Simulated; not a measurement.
# C7NH5, r2SCAN: a self-consistent calculation at fixed positions

Program: an electronic-structure code (development build), plane waves with its own PAW datasets. The system is an isolated atom, molecule or cluster in a periodic box.

## Input

Lengths are in Å, energies in eV and positions fractional. Keys for the starting density, mixing and convergence are left out.

```yaml
crystal:
  lattice:
    - [11.054102, 0.0, 0.0]
    - [0.0, 14.457345, 0.0]
    - [0.0, 0.0, 11.383242]
  atoms:
    - { symbol: C, position: [0.594315732, 0.665443798, 0.494709586] }
    - { symbol: C, position: [0.52098227, 0.65691655, 0.390642735] }
    - { symbol: "N", position: [0.469887906, 0.569977451, 0.377716192] }
    - { symbol: C, position: [0.493373779, 0.49281624, 0.442383413] }
    - { symbol: C, position: [0.557175596, 0.508610376, 0.555267699] }
    - { symbol: C, position: [0.606266942, 0.590584203, 0.577176269] }
    - { symbol: C, position: [0.435044486, 0.409220704, 0.417748092] }
    - { symbol: C, position: [0.381241269, 0.331300541, 0.392057331] }
    - { symbol: H, position: [0.634316027, 0.734266647, 0.518572008] }
    - { symbol: H, position: [0.512169754, 0.705775139, 0.337496016] }
    - { symbol: H, position: [0.561213879, 0.454402936, 0.609316812] }
    - { symbol: H, position: [0.652454929, 0.605271816, 0.662503984] }
    - { symbol: H, position: [0.347545071, 0.265733353, 0.362851562] }
kpoints:
  mp_grid: { grid: [1, 1, 1], shift: [0.0, 0.0, 0.0] }
magnetization:
  spin_polarized: false
scf:
  occupations: { method: fermi_dirac }
  lower_state_search: "off"
hamiltonian:
  pseudopotentials: { kind: paw }
  xc: r2scan
basis:
  ecutwfc: 500
```

## Result

- Free energy: -2221.1423 eV per cell, -170.8571 eV per atom (its zero depends on the PAW datasets)
- Energy extrapolated to zero smearing: -2221.1423 eV per cell
- Valence electrons: 38
- k-points at the start of the run: 1
- Spin: not polarised

Electrons near each atom are the smooth valence density's integral over a sphere (radii in Å: C 1.06, N 1.02, H 0.66). The spheres may overlap, only waves up to 11 Å⁻¹ are summed, and the values aren't ionic charges.

| Atom | Electrons |
|---|---|
| C 1 | 4.50 |
| C 2 | 4.79 |
| N 3 | 5.36 |
| C 4 | 4.81 |
| C 5 | 4.78 |
| C 6 | 4.71 |
| C 7 | 4.43 |
| C 8 | 4.22 |
| H 9 | 0.84 |
| H 10 | 1.10 |
| H 11 | 1.00 |
| H 12 | 0.84 |
| H 13 | 0.84 |

Long-wave Fourier components of the smooth valence density, as its integral over the cell times exp(-iG·r), in electrons:

| h k l | d, Å | Re | Im |
|---|---|---|---|
| 0 1 0 | 14.457 | -27.2 | 6.57 |
| 0 0 1 | 11.383 | -30.6 | -8.63 |
| 1 0 0 | 11.054 | -32.1 | 2.20 |
| 0 1 1 | 8.944 | 21.1 | -0.55 |
| 0 1 -1 | 8.944 | 23.0 | -10.4 |
| 1 1 0 | 8.781 | 15.5 | -8.09 |
| 1 -1 0 | 8.781 | 31.4 | 4.19 |
| 1 0 1 | 7.930 | 20.3 | 5.43 |
| 1 0 -1 | 7.930 | 31.4 | -10.5 |
| 0 2 0 | 7.229 | 6.72 | -7.93 |
| 1 1 1 | 6.953 | -8.96 | 3.38 |
| 1 1 -1 | 6.953 | -16.1 | 10.4 |
| 1 -1 1 | 6.953 | -21.5 | -9.22 |
| 1 -1 -1 | 6.953 | -29.7 | 3.17 |

This state isn't known to be the ground state.
